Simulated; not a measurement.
# Er4As4Li4, PBE +U: a self-consistent calculation at fixed positions

Program: an electronic-structure code (development build), plane waves with its own PAW datasets. The cell is a known structure type with other elements put in, at an estimated volume. It was generated, and needn't be a real material.

## Input

Lengths are in Å, energies in eV and positions fractional. Keys for the starting density, mixing and convergence are left out.

```yaml
crystal:
  lattice:
    - [1.92702271, 3.33769948, 11.29432139]
    - [-1.92702271, 3.33769948, 0.0]
    - [1.92702271, 3.33769948, -11.29432139]
  atoms:
    - { symbol: Er, position: [0.178935, 0.0, 0.821065], spin: 3.0 }
    - { symbol: Er, position: [0.678935, 0.0, 0.321065], spin: 3.0 }
    - { symbol: Er, position: [0.428935, 0.0, 0.571065], spin: 3.0 }
    - { symbol: Er, position: [0.928935, 0.0, 0.071065], spin: 3.0 }
    - { symbol: As, position: [0.403515, 0.33334, 0.929815] }
    - { symbol: As, position: [0.903515, 0.33334, 0.429815] }
    - { symbol: As, position: [0.320185, 0.66666, 0.346485] }
    - { symbol: As, position: [0.820185, 0.66666, 0.846485] }
    - { symbol: Li, position: [0.155185, 0.66666, 0.511485] }
    - { symbol: Li, position: [0.655185, 0.66666, 0.011485] }
    - { symbol: Li, position: [0.238515, 0.33334, 0.094815] }
    - { symbol: Li, position: [0.738515, 0.33334, 0.594815] }
kpoints:
  mp_grid: { grid: [3, 5, 3], shift: [0.5, 0.0, 0.5] }
magnetization:
  spin_polarized: true
scf:
  occupations: { method: fermi_dirac, width: 0.0578 }
hamiltonian:
  pseudopotentials: { kind: paw }
  xc: pbe
  hubbard:
    projectors: all-electron-ortho-atomic
    sites: [{ species: Er, l: f, u_eff: 5.51 }]
basis:
  ecutwfc: 420
```

## Result

- Free energy: -68593.2343 eV per cell, -5716.1029 eV per atom (its zero depends on the PAW datasets)
- Energy extrapolated to zero smearing: -68593.2059 eV per cell
- Valence electrons: 160
- k-points at the start of the run: 16
- Spin: collinear
- Total spin moment of the cell: about 14.5 μB

Electrons near each atom are the smooth valence density's integral over a sphere (radii in Å: Er 1.40, As 1.40, Li 1.40). The spheres may overlap, only waves up to 11 Å⁻¹ are summed, and the values aren't ionic charges. The spin moments are the program's own, from other spheres that don't overlap.

| Atom | Electrons | Spin moment, μB |
|---|---|---|
| Er 1 | 20.04 | 3.08 |
| Er 2 | 20.04 | 3.08 |
| Er 3 | 20.04 | 3.08 |
| Er 4 | 20.04 | 3.08 |
| As 5 | 14.35 | -0.01 |
| As 6 | 14.35 | -0.01 |
| As 7 | 14.35 | -0.01 |
| As 8 | 14.35 | -0.01 |
| Li 9 | 2.47 | 0.07 |
| Li 10 | 2.47 | 0.07 |
| Li 11 | 2.47 | 0.07 |
| Li 12 | 2.47 | 0.07 |

Long-wave Fourier components of the smooth valence density, as its integral over the cell times exp(-iG·r), in electrons:

| h k l | d, Å | Re | Im |
|---|---|---|---|
| 2 0 -2 | 5.647 | 32.2 | 82.1 |
| 1 0 1 | 3.338 | 35.6 | 0.00 |
| 1 1 1 | 3.338 | 35.6 | 0.00 |
| 0 1 0 | 3.338 | 35.6 | 0.00 |
| 0 0 2 | 3.201 | 11.2 | 32.0 |
| 2 0 0 | 3.201 | -11.2 | 32.0 |
| 1 1 -1 | 3.201 | -11.2 | 32.0 |
| 0 1 2 | 3.201 | -11.2 | -32.0 |
| 2 1 0 | 3.201 | 11.2 | -32.0 |
| 1 -1 -1 | 3.201 | 11.2 | -32.0 |
| 1 0 -3 | 2.873 | -29.4 | 51.6 |
| 3 0 -1 | 2.873 | -29.4 | 51.6 |
| 2 1 -2 | 2.873 | -29.4 | 51.6 |
| 1 -1 -3 | 2.873 | -29.4 | 51.6 |

This state isn't known to be the ground state. An open f shell has many self-consistent states, and a run often ends in a higher one.
